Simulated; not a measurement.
# Pt7H6Ni, r2SCAN +U: a self-consistent calculation at fixed positions

Program: an electronic-structure code (development build), plane waves with its own PAW datasets. The cell is a crystal's, with a point defect. It was generated, and needn't be a real material.

## Input

Lengths are in Å, energies in eV and positions fractional. Keys for the starting density, mixing and convergence are left out.

```yaml
crystal:
  lattice:
    - [4.496302, -0.002932, 0.004171]
    - [-2.25069, 3.872573, 0.001451]
    - [-2.241371, 1.299301, 8.20765]
  atoms:
    - { symbol: Pt, position: [0.998426, 0.995125, 0.993943], spin: 0.0 }
    - { symbol: Pt, position: [0.579654, 0.903954, 0.76301], spin: 0.0 }
    - { symbol: Pt, position: [0.084616, 0.910677, 0.780362], spin: 0.0 }
    - { symbol: Pt, position: [0.080733, 0.413043, 0.776571], spin: 0.0 }
    - { symbol: Pt, position: [0.917384, 0.587805, 0.224244], spin: 0.0 }
    - { symbol: Pt, position: [0.910843, 0.115066, 0.224397], spin: 0.0 }
    - { symbol: Pt, position: [0.409427, 0.106395, 0.214239], spin: 0.0 }
    - { symbol: H, position: [0.152229, 0.837589, 0.505785], spin: 0.0 }
    - { symbol: H, position: [0.8419, 0.172665, 0.500311], spin: 0.0 }
    - { symbol: H, position: [0.366534, 0.67026, 0.043784], spin: 0.0 }
    - { symbol: H, position: [0.662549, 0.379535, 0.939645], spin: 0.0 }
    - { symbol: H, position: [0.427677, 0.554456, 0.341605], spin: 0.0 }
    - { symbol: H, position: [0.568646, 0.480937, 0.647676], spin: 0.0 }
    - { symbol: Ni, position: [0.634212, 0.764846, 0.488009], spin: 2.0 }
kpoints:
  mp_grid: { grid: [5, 5, 3], shift: [0.0, 0.0, 0.0] }
magnetization:
  spin_polarized: true
scf:
  occupations: { method: fermi_dirac, width: 0.086 }
hamiltonian:
  pseudopotentials: { kind: paw }
  xc: r2scan
  hubbard:
    projectors: all-electron-ortho-atomic
    sites: [{ species: Ni, l: d, u: 7.18, j: 0.41 }]
total_charge: -1
basis:
  ecutwfc: 500
```

## Result

- Free energy: -93646.7884 eV per cell, -6689.0563 eV per atom (its zero depends on the PAW datasets)
- Energy extrapolated to zero smearing: -93646.7590 eV per cell
- Valence electrons: 151
- k-points at the start of the run: 38
- Spin: collinear
- Total spin moment of the cell: about -0.2 μB

Electrons near each atom are the smooth valence density's integral over a sphere (radii in Å: Pt 1.40, H 0.66, Ni 1.38). The spheres may overlap, only waves up to 11 Å⁻¹ are summed, and the values aren't ionic charges. The spin moments are the program's own, from other spheres that don't overlap.

| Atom | Electrons | Spin moment, μB |
|---|---|---|
| Pt 1 | 18.84 | -0.08 |
| Pt 2 | 18.48 | -0.05 |
| Pt 3 | 18.74 | -0.05 |
| Pt 4 | 18.59 | -0.05 |
| Pt 5 | 18.64 | -0.03 |
| Pt 6 | 18.60 | -0.03 |
| Pt 7 | 18.60 | -0.04 |
| H 8 | 0.55 | -0.03 |
| H 9 | 0.62 | 0.00 |
| H 10 | 0.50 | -0.41 |
| H 11 | 0.50 | -0.41 |
| H 12 | 0.64 | -0.02 |
| H 13 | 0.63 | -0.03 |
| Ni 14 | 17.95 | 0.86 |

Eigenvalues of the Hubbard occupation matrices (spin up; spin down):

- Ni 14 3d: 0.90 0.96 0.99 0.99 0.99; 0.08 0.82 0.95 0.99 0.99

Long-wave Fourier components of the smooth valence density, as its integral over the cell times exp(-iG·r), in electrons:

| h k l | d, Å | Re | Im |
|---|---|---|---|
| 0 0 1 | 8.209 | 14.7 | -0.31 |
| 0 0 2 | 4.104 | -45.7 | 0.58 |
| 1 -1 -1 | 3.842 | 20.9 | -13.3 |
| 1 0 0 | 3.840 | 24.2 | 11.1 |
| 0 1 0 | 3.823 | 32.2 | 13.1 |
| 1 -1 0 | 3.710 | 10.2 | 10.8 |
| 1 0 -1 | 3.703 | 13.3 | -12.8 |
| 0 1 1 | 3.695 | -1.27 | -13.3 |
| 1 0 1 | 3.290 | 35.7 | -10.7 |
| 1 -1 -2 | 3.288 | 38.6 | 4.74 |
| 0 1 -1 | 3.274 | 26.3 | -16.6 |
| 1 -1 1 | 3.054 | -17.4 | -11.8 |
| 1 0 -2 | 3.047 | -17.8 | 7.24 |
| 0 1 2 | 3.046 | -9.33 | 14.6 |

This state isn't known to be the ground state.
